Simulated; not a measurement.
# CoO3Ca, a composed functional: a self-consistent calculation at fixed positions

Program: an electronic-structure code (development build), plane waves with its own PAW datasets. The cell is a crystal's, with a point defect. It was generated, and needn't be a real material.

## Input

Lengths are in Å, energies in eV and positions fractional. Keys for the starting density, mixing and convergence are left out.

```yaml
crystal:
  lattice:
    - [2.452078, 2.307737, 0.005548]
    - [2.468995, -2.325676, -0.020796]
    - [1.596919, -0.067736, -10.354141]
  atoms:
    - { symbol: Co, position: [0.74564, 0.759866, 0.4831] }
    - { symbol: O, position: [0.228935, 0.169548, 0.503613] }
    - { symbol: O, position: [0.853989, 0.832127, 0.31382] }
    - { symbol: Ca, position: [0.178674, 0.184026, 0.730811] }
    - { symbol: O, position: [0.751584, 0.789587, 0.670934] }
kpoints:
  mp_grid: { grid: [5, 5, 2], shift: [0.5, 0.5, 0.0] }
magnetization:
  spin_polarized: false
scf:
  occupations: { method: fermi_dirac, width: 0.0204 }
  lower_state_search: "off"
hamiltonian:
  pseudopotentials: { kind: paw }
  xc:
    exchange: { pbe: { weight: 1.0, kappa: 0.463, mu: 0.2501 } }
    correlation: { pbe: { weight: 1.0, beta: 0.0388 } }
basis:
  ecutwfc: 420
```

## Result

- Free energy: -8662.6394 eV per cell, -1732.5279 eV per atom (its zero depends on the PAW datasets)
- Energy extrapolated to zero smearing: -8662.6316 eV per cell
- Valence electrons: 45
- k-points at the start of the run: 26
- Spin: not polarised

Electrons near each atom are the smooth valence density's integral over a sphere (radii in Å: Co 1.39, O 0.95, Ca 1.40). The spheres may overlap, only waves up to 11 Å⁻¹ are summed, and the values aren't ionic charges.

| Atom | Electrons |
|---|---|
| Co 1 | 16.67 |
| O 2 | 5.40 |
| O 3 | 5.34 |
| Ca 4 | 8.60 |
| O 5 | 5.62 |

Long-wave Fourier components of the smooth valence density, as the integral over the cell of the density times exp(-iG·r), in electrons:

| h k l | d, Å | Re | Im |
|---|---|---|---|
| 0 0 1 | 10.349 | -28.6 | 7.25 |
| 0 0 2 | 5.174 | 5.48 | 0.05 |
| 0 0 3 | 3.450 | -5.66 | -8.54 |
| 0 1 0 | 3.363 | 9.06 | 12.0 |
| 1 0 0 | 3.345 | 5.76 | 11.3 |
| 0 1 1 | 3.313 | 1.66 | -10.5 |
| 1 0 1 | 3.279 | 4.26 | -11.1 |
| 1 0 -1 | 3.095 | -7.38 | -11.0 |
| 0 1 -1 | 3.095 | -10.9 | -12.7 |
| 0 1 2 | 2.982 | -4.47 | 8.27 |
| 1 0 2 | 2.944 | -6.64 | 8.85 |
| 1 0 -2 | 2.691 | -1.04 | 6.37 |
| 0 1 -2 | 2.681 | 1.64 | 7.70 |
| 0 0 4 | 2.587 | 17.1 | 6.48 |

This state isn't known to be the ground state. Spin polarisation was switched off, and a magnetic state may lie much lower.
